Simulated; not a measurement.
# N6La3Lu6, a composed functional: a self-consistent calculation at fixed positions

Program: an electronic-structure code (development build), plane waves with its own PAW datasets. The cell is a known structure type with other elements put in, at an estimated volume. It was generated, and needn't be a real material.

## Input

Lengths are in Å, energies in eV and positions fractional. Keys for the starting density, mixing and convergence are left out.

```yaml
crystal:
  lattice:
    - [3.527074, 6.109071, 0.0]
    - [-3.527074, 6.109071, 0.0]
    - [0.0, 0.0, 6.115874]
  atoms:
    - { symbol: "N", position: [0.34, 0.67, 0.27] }
    - { symbol: "N", position: [0.99, 0.34, 0.27] }
    - { symbol: "N", position: [0.67, 0.99, 0.27] }
    - { symbol: "N", position: [0.66, 0.33, 0.73] }
    - { symbol: "N", position: [0.01, 0.66, 0.73] }
    - { symbol: "N", position: [0.33, 0.01, 0.73] }
    - { symbol: La, position: [0.0, 0.0, 0.0] }
    - { symbol: La, position: [0.3333, 0.3334, 0.02] }
    - { symbol: La, position: [0.6667, 0.6666, 0.98] }
    - { symbol: Lu, position: [0.35, 0.68, 0.63] }
    - { symbol: Lu, position: [0.97, 0.35, 0.63] }
    - { symbol: Lu, position: [0.68, 0.97, 0.63] }
    - { symbol: Lu, position: [0.65, 0.32, 0.37] }
    - { symbol: Lu, position: [0.03, 0.65, 0.37] }
    - { symbol: Lu, position: [0.32, 0.03, 0.37] }
kpoints:
  mp_grid: { grid: [3, 3, 3], shift: [0.0, 0.0, 0.0] }
magnetization:
  spin_polarized: false
scf:
  occupations: { method: fermi_dirac }
  lower_state_search: "off"
hamiltonian:
  pseudopotentials: { kind: paw }
  xc: { exchange: { rpbe: 0.52, b88: 0.48 }, correlation: pbe }
basis:
  ecutwfc: 420
```

## Result

- Free energy: -109653.2797 eV per cell, -7310.2186 eV per atom (its zero depends on the PAW datasets)
- Energy extrapolated to zero smearing: -109653.1232 eV per cell
- Valence electrons: 213
- k-points at the start of the run: 14
- Spin: not polarised

Electrons near each atom are the smooth valence density's integral over a sphere (radii in Å: N 1.02, La 1.40, Lu 1.40). The spheres may overlap, only waves up to 11 Å⁻¹ are summed, and the values aren't ionic charges.

| Atom | Electrons |
|---|---|
| N 1 | 4.79 |
| N 2 | 4.79 |
| N 3 | 4.79 |
| N 4 | 4.79 |
| N 5 | 4.79 |
| N 6 | 4.79 |
| La 7 | 8.32 |
| La 8 | 8.35 |
| La 9 | 8.35 |
| Lu 10 | 23.27 |
| Lu 11 | 23.27 |
| Lu 12 | 23.26 |
| Lu 13 | 23.27 |
| Lu 14 | 23.27 |
| Lu 15 | 23.26 |

Long-wave Fourier components of the smooth valence density, as its integral over the cell times exp(-iG·r), in electrons:

| h k l | d, Å | Re | Im |
|---|---|---|---|
| 0 0 1 | 6.116 | -70.6 | 0.00 |
| 0 1 0 | 6.109 | -1.61 | 0.00 |
| 1 0 0 | 6.109 | -1.60 | 0.00 |
| 1 1 0 | 6.109 | -1.60 | 0.00 |
| 0 1 1 | 4.322 | -8.14 | 0.00 |
| 0 1 -1 | 4.322 | 10.0 | 0.00 |
| 1 0 1 | 4.322 | -8.14 | 0.00 |
| 1 0 -1 | 4.322 | 10.0 | 0.00 |
| 1 1 1 | 4.322 | 10.0 | 0.00 |
| 1 1 -1 | 4.322 | -8.14 | 0.00 |
| 1 -1 0 | 3.527 | -50.8 | 0.00 |
| 1 2 0 | 3.527 | -50.8 | 0.00 |
| 2 1 0 | 3.527 | -50.8 | 0.00 |
| 0 0 2 | 3.058 | -14.7 | 0.00 |

This state isn't known to be the ground state.
